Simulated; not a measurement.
# Lu2O2Br2, PBE: a self-consistent calculation at fixed positions

Program: an electronic-structure code (development build), plane waves with its own PAW datasets. The cell is a known structure type with other elements put in, at an estimated volume. It was generated, and needn't be a real material.

## Input

Lengths are in Å, energies in eV and positions fractional. Keys for the starting density, mixing and convergence are left out.

```yaml
crystal:
  lattice:
    - [3.937644, 0.0, 0.0]
    - [0.0, 3.937644, 0.0]
    - [0.0, 0.0, 7.229229]
  atoms:
    - { symbol: Lu, position: [0.25, 0.25, 0.15763] }
    - { symbol: Lu, position: [0.75, 0.75, 0.84237] }
    - { symbol: O, position: [0.75, 0.25, 0.0] }
    - { symbol: O, position: [0.25, 0.75, 0.0] }
    - { symbol: Br, position: [0.25, 0.25, 0.64087] }
    - { symbol: Br, position: [0.75, 0.75, 0.35913] }
kpoints:
  mp_grid: { grid: [5, 5, 3], shift: [0.0, 0.0, 0.0] }
magnetization:
  spin_polarized: false
scf:
  occupations: { method: cold, width: 0.1314 }
  lower_state_search: "off"
hamiltonian:
  pseudopotentials: { kind: paw }
  xc: pbe
basis:
  ecutwfc: 420
```

## Result

- Free energy: -36177.5294 eV per cell, -6029.5882 eV per atom (its zero depends on the PAW datasets)
- Energy extrapolated to zero smearing: -36177.5294 eV per cell
- Valence electrons: 76
- k-points at the start of the run: 12
- Spin: not polarised

Electrons near each atom are the smooth valence density's integral over a sphere (radii in Å: Lu 1.40, O 0.95, Br 1.40). The spheres may overlap, only waves up to 11 Å⁻¹ are summed, and the values aren't ionic charges.

| Atom | Electrons |
|---|---|
| Lu 1 | 22.85 |
| Lu 2 | 22.85 |
| O 3 | 5.72 |
| O 4 | 5.72 |
| Br 5 | 6.14 |
| Br 6 | 6.14 |

Long-wave Fourier components of the smooth valence density, as its integral over the cell times exp(-iG·r), in electrons:

| h k l | d, Å | Re | Im |
|---|---|---|---|
| 0 0 1 | 7.229 | 29.1 | 0.00 |
| 0 0 2 | 3.615 | -6.39 | 0.00 |
| 0 1 1 | 3.458 | -25.2 | 0.00 |
| 0 1 -1 | 3.458 | 25.2 | 0.00 |
| 1 0 1 | 3.458 | -25.2 | 0.00 |
| 1 0 -1 | 3.458 | 25.2 | 0.00 |
| 1 1 0 | 2.784 | -29.1 | 0.00 |
| 1 -1 0 | 2.784 | 29.1 | 0.00 |
| 0 1 2 | 2.663 | -33.7 | 0.00 |
| 0 1 -2 | 2.663 | 33.7 | 0.00 |
| 1 0 2 | 2.663 | -33.7 | 0.00 |
| 1 0 -2 | 2.663 | 33.7 | 0.00 |
| 1 1 1 | 2.598 | -6.36 | 0.00 |
| 1 1 -1 | 2.598 | -6.36 | 0.00 |

This state isn't known to be the ground state.
